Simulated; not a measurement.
# O2CoNa4Cl2, a composed functional: a self-consistent calculation at fixed positions

Program: an electronic-structure code (development build), plane waves with its own PAW datasets. The cell is disordered. It was generated, and needn't be a real material.

## Input

Lengths are in Å, energies in eV and positions fractional. Keys for the starting density, mixing and convergence are left out.

```yaml
crystal:
  lattice:
    - [4.870191, -0.572427, -0.013823]
    - [-0.448852, 5.728567, -0.185443]
    - [0.070702, -0.223461, 6.310228]
  atoms:
    - { symbol: O, position: [0.343988, 0.595736, 0.32179] }
    - { symbol: O, position: [0.051568, 0.505863, 0.509931] }
    - { symbol: Co, position: [0.004717, 0.304984, 0.188395] }
    - { symbol: Na, position: [0.374574, 0.942713, 0.587282] }
    - { symbol: Na, position: [0.727895, 0.411422, 0.815812] }
    - { symbol: Na, position: [0.847044, 0.787009, 0.301775] }
    - { symbol: Na, position: [0.400778, 0.005122, 0.080788] }
    - { symbol: Cl, position: [0.859055, 0.889972, 0.770034] }
    - { symbol: Cl, position: [0.583074, 0.347305, 0.395891] }
kpoints:
  mp_grid: { grid: [4, 3, 3], shift: [0.5, 0.0, 0.5] }
magnetization:
  spin_polarized: false
scf:
  occupations: { method: cold, width: 0.0516 }
  lower_state_search: "off"
hamiltonian:
  pseudopotentials: { kind: paw }
  xc: { exchange: { b88: 0.29, slater: 0.71 }, correlation: lyp }
basis:
  ecutwfc: 420
```

## Result

- Free energy: -14118.7336 eV per cell, -1568.7482 eV per atom (its zero depends on the PAW datasets)
- Energy extrapolated to zero smearing: -14118.7316 eV per cell
- Valence electrons: 79
- k-points at the start of the run: 18
- Spin: not polarised

Electrons near each atom are the smooth valence density's integral over a sphere (radii in Å: O 0.95, Co 1.39, Na 1.40, Cl 1.28). The spheres may overlap, only waves up to 11 Å⁻¹ are summed, and the values aren't ionic charges.

| Atom | Electrons |
|---|---|
| O 1 | 5.39 |
| O 2 | 5.35 |
| Co 3 | 16.17 |
| Na 4 | 8.32 |
| Na 5 | 8.29 |
| Na 6 | 8.32 |
| Na 7 | 8.30 |
| Cl 8 | 6.15 |
| Cl 9 | 6.20 |

Long-wave Fourier components of the smooth valence density, as its integral over the cell times exp(-iG·r), in electrons:

| h k l | d, Å | Re | Im |
|---|---|---|---|
| 0 0 1 | 6.300 | -5.40 | -17.0 |
| 0 1 0 | 5.627 | -3.74 | -6.12 |
| 1 0 0 | 4.811 | 7.66 | 4.26 |
| 0 1 -1 | 4.345 | 12.1 | -15.6 |
| 1 -1 0 | 4.066 | -12.9 | -0.67 |
| 0 1 1 | 4.063 | -1.18 | -3.49 |
| 1 0 -1 | 3.825 | 9.28 | 12.9 |
| 1 0 1 | 3.822 | -3.74 | -5.80 |
| 1 -1 1 | 3.493 | 16.1 | -0.05 |
| 1 1 0 | 3.351 | -10.1 | -13.6 |
| 1 -1 -1 | 3.344 | -14.7 | 3.70 |
| 0 0 2 | 3.150 | -13.5 | -4.44 |
| 1 1 -1 | 3.009 | 0.23 | -16.8 |
| 1 1 1 | 2.910 | -2.45 | -1.22 |

This state isn't known to be the ground state.
